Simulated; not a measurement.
# Hf2Co4SnRe, a composed functional: a self-consistent calculation at fixed positions

Program: an electronic-structure code (development build), plane waves with its own PAW datasets. The cell is a crystal's, with a point defect. It was generated, and needn't be a real material.

## Input

Lengths are in Å, energies in eV and positions fractional. Keys for the starting density, mixing and convergence are left out.

```yaml
crystal:
  lattice:
    - [-2.997871, 5.910013, 3.029857]
    - [3.018692, 0.021303, 3.008073]
    - [3.04836, 2.984434, -0.008366]
  atoms:
    - { symbol: Hf, position: [0.999328, 0.971905, 0.037026] }
    - { symbol: Hf, position: [0.491271, 0.504315, 0.993545] }
    - { symbol: Co, position: [0.129227, 0.362431, 0.28168] }
    - { symbol: Co, position: [0.616141, 0.84147, 0.266754] }
    - { symbol: Co, position: [0.361721, 0.096449, 0.747675] }
    - { symbol: Co, position: [0.882148, 0.643782, 0.714938] }
    - { symbol: Sn, position: [0.252106, 0.747972, 0.515042] }
    - { symbol: Re, position: [0.754571, 0.277315, 0.490131] }
kpoints:
  mp_grid: { grid: [3, 5, 5], shift: [0.5, 0.0, 0.5] }
magnetization:
  spin_polarized: false
scf:
  occupations: { method: fermi_dirac }
  lower_state_search: "off"
hamiltonian:
  pseudopotentials: { kind: paw }
  xc: { exchange: r2scan, correlation: pbe }
basis:
  ecutwfc: 500
```

## Result

- Free energy: -68901.3586 eV per cell, -8612.6698 eV per atom (its zero depends on the PAW datasets)
- Energy extrapolated to zero smearing: -68901.1789 eV per cell
- Valence electrons: 149
- k-points at the start of the run: 38
- Spin: not polarised

Electrons near each atom are the smooth valence density's integral over a sphere (radii in Å: Hf 1.40, Co 1.39, Sn 1.40, Re 1.40). The spheres may overlap, only waves up to 11 Å⁻¹ are summed, and the values aren't ionic charges.

| Atom | Electrons |
|---|---|
| Hf 1 | 24.46 |
| Hf 2 | 24.42 |
| Co 3 | 17.25 |
| Co 4 | 17.19 |
| Co 5 | 17.25 |
| Co 6 | 17.21 |
| Sn 7 | 12.89 |
| Re 8 | 13.74 |

Long-wave Fourier components of the smooth valence density, as its integral over the cell times exp(-iG·r), in electrons:

| h k l | d, Å | Re | Im |
|---|---|---|---|
| 1 0 0 | 6.921 | 0.82 | -2.69 |
| 0 1 1 | 3.651 | 1.50 | 2.00 |
| 0 1 0 | 3.623 | -0.75 | 7.77 |
| 1 0 1 | 3.602 | -1.17 | -5.64 |
| 0 0 1 | 3.489 | 11.6 | -3.34 |
| 1 1 1 | 3.477 | 23.8 | 2.72 |
| 2 0 0 | 3.460 | 19.0 | 2.90 |
| 1 -1 0 | 3.444 | 22.3 | -2.96 |
| 1 -1 -1 | 3.028 | 0.88 | 5.79 |
| 1 1 0 | 3.018 | 1.25 | -3.32 |
| 2 0 1 | 2.964 | 0.41 | -3.07 |
| 1 0 -1 | 2.785 | -5.04 | 1.34 |
| 2 1 1 | 2.750 | 0.70 | -9.29 |
| 2 -1 0 | 2.730 | 1.67 | -4.73 |

This state isn't known to be the ground state.
